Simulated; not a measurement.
# I4SiPt, a composed functional: a self-consistent calculation at fixed positions

Program: an electronic-structure code (development build), plane waves with its own PAW datasets. The cell is a known structure type with other elements put in, at an estimated volume. It was generated, and needn't be a real material.

## Input

Lengths are in Å, energies in eV and positions fractional. Keys for the starting density, mixing and convergence are left out.

```yaml
crystal:
  lattice:
    - [0.0, 6.14617, 0.0]
    - [6.14617, 0.0, 0.0]
    - [3.073085, 3.073085, -5.77063]
  atoms:
    - { symbol: I, position: [0.63705, 0.62495, 0.24778] }
    - { symbol: I, position: [0.37505, 0.88483, 0.75222] }
    - { symbol: I, position: [0.11517, 0.12727, 0.24778] }
    - { symbol: I, position: [0.87273, 0.36295, 0.75222] }
    - { symbol: Si, position: [0.75, 0.25, 0.5] }
    - { symbol: Pt, position: [0.5, 0.5, 0.0] }
kpoints:
  mp_grid: { grid: [2, 2, 2], shift: [0, 0, 0] }
magnetization:
  spin_polarized: false
scf:
  occupations: { method: fermi_dirac }
hamiltonian:
  pseudopotentials: { kind: paw }
  xc: { exchange: pbe, correlation: pbe, exx: { coeff: 0.2 } }
basis:
  ecutwfc: 420
```

## Result

The hybrid ran on the mesh above. Its free energy and density were then corrected to a 4×4×3 mesh, by adding the change that a PBE run showed between the two meshes.

- Free energy: -43222.3054 eV per cell, -7203.7176 eV per atom (its zero depends on the PAW datasets)
- Valence electrons: 90
- k-points at the start of the run: 4
- Spin: not polarised

Electrons near each atom are the smooth valence density's integral over a sphere (radii in Å: I 1.40, Si 1.40, Pt 1.40). The spheres may overlap, only waves up to 11 Å⁻¹ are summed, and the values aren't ionic charges.

| Atom | Electrons |
|---|---|
| I 1 | 15.10 |
| I 2 | 15.10 |
| I 3 | 15.10 |
| I 4 | 15.10 |
| Si 5 | 3.15 |
| Pt 6 | 17.07 |

Long-wave Fourier components of the smooth valence density, as its integral over the cell times exp(-iG·r), in electrons:

| h k l | d, Å | Re | Im |
|---|---|---|---|
| 0 0 1 | 5.771 | 13.7 | 0.00 |
| 0 1 0 | 5.425 | -14.1 | -4.03 |
| 0 1 1 | 5.425 | -14.1 | 4.03 |
| 1 0 0 | 5.425 | -14.1 | 4.03 |
| 1 0 1 | 5.425 | -14.1 | -4.03 |
| 1 1 1 | 4.346 | 12.2 | 0.00 |
| 1 -1 0 | 4.346 | 12.2 | 0.00 |
| 1 1 0 | 3.472 | 13.7 | -45.0 |
| 1 1 2 | 3.472 | 13.7 | 45.0 |
| 1 -1 1 | 3.472 | 13.7 | -45.0 |
| 1 -1 -1 | 3.472 | 13.7 | 45.0 |
| 0 1 2 | 3.261 | -12.6 | 0.21 |
| 0 1 -1 | 3.261 | -12.6 | -0.21 |
| 1 0 2 | 3.261 | -12.6 | -0.21 |

This state isn't known to be the ground state.
